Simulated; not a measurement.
# Al2Zr, r2SCAN: a self-consistent calculation at fixed positions

Program: an electronic-structure code (development build), plane waves with its own PAW datasets. The cell is a known structure type with other elements put in, at an estimated volume. It was generated, and needn't be a real material.

## Input

Lengths are in Å, energies in eV and positions fractional. Keys for the starting density, mixing and convergence are left out.

```yaml
crystal:
  lattice:
    - [4.030833, 0.0, 0.0]
    - [-2.015417, 3.490804, 0.0]
    - [0.0, 0.0, 3.823229]
  atoms:
    - { symbol: Al, position: [0.3333, 0.6667, 0.5] }
    - { symbol: Al, position: [0.6666, 0.3333, 0.5] }
    - { symbol: Zr, position: [0.0, 0.0, 0.0] }
kpoints:
  mp_grid: { grid: [5, 5, 5], shift: [0.0, 0.0, 0.5] }
magnetization:
  spin_polarized: false
scf:
  occupations: { method: fermi_dirac }
  lower_state_search: "off"
hamiltonian:
  pseudopotentials: { kind: paw }
  xc: r2scan
basis:
  ecutwfc: 500
```

## Result

- Free energy: -5276.7947 eV per cell, -1758.9316 eV per atom (its zero depends on the PAW datasets)
- Energy extrapolated to zero smearing: -5276.7792 eV per cell
- Valence electrons: 18
- k-points at the start of the run: 27
- Spin: not polarised

Electrons near each atom are the smooth valence density's integral over a sphere (radii in Å: Al 1.40, Zr 1.40). The spheres may overlap, only waves up to 11 Å⁻¹ are summed, and the values aren't ionic charges.

| Atom | Electrons |
|---|---|
| Al 1 | 2.57 |
| Al 2 | 2.57 |
| Zr 3 | 9.95 |

Long-wave Fourier components of the smooth valence density, as its integral over the cell times exp(-iG·r), in electrons:

| h k l | d, Å | Re | Im |
|---|---|---|---|
| 0 0 1 | 3.823 | 5.25 | 0.00 |
| 0 1 0 | 3.491 | 5.99 | 0.00 |
| 1 0 0 | 3.491 | 5.99 | 0.00 |
| 1 -1 0 | 3.491 | 5.99 | 0.00 |
| 0 1 1 | 2.578 | 4.96 | 0.00 |
| 0 1 -1 | 2.578 | 4.96 | 0.00 |
| 1 0 1 | 2.578 | 4.96 | 0.00 |
| 1 0 -1 | 2.578 | 4.96 | 0.00 |
| 1 -1 1 | 2.578 | 4.96 | 0.00 |
| 1 -1 -1 | 2.578 | 4.96 | 0.00 |
| 1 -2 0 | 2.015 | 2.89 | 0.00 |
| 1 1 0 | 2.015 | 2.89 | 0.00 |
| 2 -1 0 | 2.015 | 2.89 | 0.00 |
| 0 0 2 | 1.912 | 2.60 | 0.00 |

This state isn't known to be the ground state.
